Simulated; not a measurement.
# MoO6CoSr2, r2SCAN +U: a self-consistent calculation at fixed positions

Program: an electronic-structure code (development build), plane waves with its own PAW datasets. The cell is strained, with displaced atoms. It was generated, and needn't be a real material.

## Input

Lengths are in Å, energies in eV and positions fractional. Keys for the starting density, mixing and convergence are left out.

```yaml
crystal:
  lattice:
    - [-0.038223, 4.00251, 3.920805]
    - [3.928254, 0.009223, 3.87336]
    - [3.904688, 3.931498, 0.032789]
  atoms:
    - { symbol: Mo, position: [0.991019, 0.008172, 0.004556] }
    - { symbol: O, position: [0.75452, 0.24512, 0.248223] }
    - { symbol: O, position: [0.246981, 0.747945, 0.250963] }
    - { symbol: O, position: [0.254881, 0.757905, 0.752357] }
    - { symbol: O, position: [0.759068, 0.246171, 0.744362] }
    - { symbol: O, position: [0.261378, 0.248114, 0.736431] }
    - { symbol: O, position: [0.74223, 0.754102, 0.248639] }
    - { symbol: Co, position: [0.497106, 0.499857, 0.511066] }
    - { symbol: Sr, position: [0.254598, 0.261325, 0.240632] }
    - { symbol: Sr, position: [0.743497, 0.754494, 0.751004] }
kpoints:
  mp_grid: { grid: [4, 4, 4], shift: [0.0, 0.5, 0.5] }
magnetization:
  spin_polarized: true
scf:
  occupations: { method: gaussian, width: 0.1562 }
hamiltonian:
  pseudopotentials: { kind: paw }
  xc: r2scan
  hubbard:
    projectors: all-electron-ortho-atomic
    sites:
      - { species: Co, l: d, u: 3.77, j: 0.75 }
      - { species: Mo, l: d, u: 4.02, j: 0.41 }
basis:
  ecutwfc: 500
```

## Result

- Free energy: -20625.0382 eV per cell, -2062.5038 eV per atom (its zero depends on the PAW datasets)
- Energy extrapolated to zero smearing: -20625.0382 eV per cell
- Valence electrons: 87
- k-points at the start of the run: 32
- Spin: collinear
- Total spin moment of the cell: about 3.0 μB

Electrons near each atom are the smooth valence density's integral over a sphere (radii in Å: Mo 1.40, O 0.95, Co 1.39, Sr 1.40). The spheres may overlap, only waves up to 11 Å⁻¹ are summed, and the values aren't ionic charges. The spin moments are the program's own, from other spheres that don't overlap.

| Atom | Electrons | Spin moment, μB |
|---|---|---|
| Mo 1 | 13.40 | 0.02 |
| O 2 | 5.79 | 0.03 |
| O 3 | 5.75 | 0.04 |
| O 4 | 5.77 | 0.04 |
| O 5 | 5.78 | 0.04 |
| O 6 | 5.78 | 0.04 |
| O 7 | 5.78 | 0.04 |
| Co 8 | 17.23 | 2.53 |
| Sr 9 | 8.03 | 0.00 |
| Sr 10 | 8.02 | 0.00 |

Long-wave Fourier components of the smooth valence density, as the integral over the cell of the density times exp(-iG·r), in electrons:

| h k l | d, Å | Re | Im |
|---|---|---|---|
| 1 0 0 | 4.593 | -5.06 | 0.23 |
| 1 1 1 | 4.535 | -3.30 | 0.48 |
| 0 1 0 | 4.519 | -3.93 | -0.47 |
| 0 0 1 | 4.484 | -4.38 | 0.74 |
| 1 0 1 | 3.961 | 21.4 | -0.77 |
| 0 1 1 | 3.935 | 21.4 | -0.54 |
| 1 1 0 | 3.880 | 21.4 | 0.62 |
| 1 -1 0 | 2.814 | 18.8 | 1.91 |
| 2 1 1 | 2.801 | 18.7 | -0.97 |
| 1 1 2 | 2.770 | 18.4 | -0.95 |
| 1 0 -1 | 2.768 | 18.5 | 1.93 |
| 1 2 1 | 2.758 | 18.4 | -1.14 |
| 0 1 -1 | 2.744 | 18.3 | 0.42 |
| 2 0 1 | 2.408 | -6.24 | 0.87 |

This state isn't known to be the ground state.
